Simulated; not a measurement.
# H4Y4C2, a composed functional: a self-consistent calculation at fixed positions

Program: an electronic-structure code (development build), plane waves with its own PAW datasets. The cell is strained, with displaced atoms. It was generated, and needn't be a real material.

## Input

Lengths are in Å, energies in eV and positions fractional. Keys for the starting density, mixing and convergence are left out.

```yaml
crystal:
  lattice:
    - [5.527626, 3.382616, 0.158052]
    - [-1.584627, 2.935893, 0.111286]
    - [0.038361, 0.232966, 5.946334]
  atoms:
    - { symbol: H, position: [0.173587, 0.487105, 0.617374] }
    - { symbol: H, position: [0.670189, 0.996436, 0.604291] }
    - { symbol: H, position: [0.334171, 0.045328, 0.393511] }
    - { symbol: H, position: [0.827847, 0.545843, 0.380983] }
    - { symbol: "Y", position: [0.183519, 0.488533, 0.202687] }
    - { symbol: "Y", position: [0.667721, 0.01362, 0.212033] }
    - { symbol: "Y", position: [0.328453, 0.003916, 0.78297] }
    - { symbol: "Y", position: [0.831018, 0.485395, 0.779188] }
    - { symbol: C, position: [0.002096, 0.016049, 0.01621] }
    - { symbol: C, position: [0.505551, 0.504421, 0.995406] }
kpoints:
  mp_grid: { grid: [3, 5, 3], shift: [0.5, 0.5, 0.5] }
magnetization:
  spin_polarized: false
scf:
  occupations: { method: gaussian, width: 0.0448 }
  lower_state_search: "off"
hamiltonian:
  pseudopotentials: { kind: paw }
  xc: { exchange: r2scan, correlation: pbe }
total_charge: 1
basis:
  ecutwfc: 500
```

## Result

- Free energy: -16019.8630 eV per cell, -1601.9863 eV per atom (its zero depends on the PAW datasets)
- Energy extrapolated to zero smearing: -16019.8606 eV per cell
- Valence electrons: 55
- k-points at the start of the run: 23
- Spin: not polarised

Electrons near each atom are the smooth valence density's integral over a sphere (radii in Å: H 0.66, Y 1.40, C 1.06). The spheres may overlap, only waves up to 11 Å⁻¹ are summed, and the values aren't ionic charges.

| Atom | Electrons |
|---|---|
| H 1 | 0.69 |
| H 2 | 0.68 |
| H 3 | 0.70 |
| H 4 | 0.68 |
| Y 5 | 9.05 |
| Y 6 | 9.02 |
| Y 7 | 8.99 |
| Y 8 | 8.94 |
| C 9 | 3.80 |
| C 10 | 3.85 |

Long-wave Fourier components of the smooth valence density, as its integral over the cell times exp(-iG·r), in electrons:

| h k l | d, Å | Re | Im |
|---|---|---|---|
| 1 0 0 | 6.465 | -0.73 | -0.38 |
| 0 0 1 | 5.932 | 12.5 | -0.03 |
| 1 0 1 | 4.477 | -0.07 | -0.22 |
| 1 0 -1 | 4.272 | 0.07 | -0.89 |
| 0 1 0 | 3.327 | 0.00 | -1.88 |
| 2 0 0 | 3.233 | -9.29 | 0.23 |
| 1 1 0 | 3.022 | -6.43 | -0.17 |
| 0 1 1 | 2.982 | -0.47 | -0.93 |
| 0 0 2 | 2.966 | -13.1 | -1.68 |
| 1 -1 0 | 2.897 | -5.93 | 0.32 |
| 2 0 1 | 2.896 | -10.9 | -0.53 |
| 0 1 -1 | 2.828 | -0.11 | -0.05 |
| 2 0 -1 | 2.784 | 17.1 | -0.89 |
| 1 1 1 | 2.783 | 19.4 | -0.12 |

This state isn't known to be the ground state.
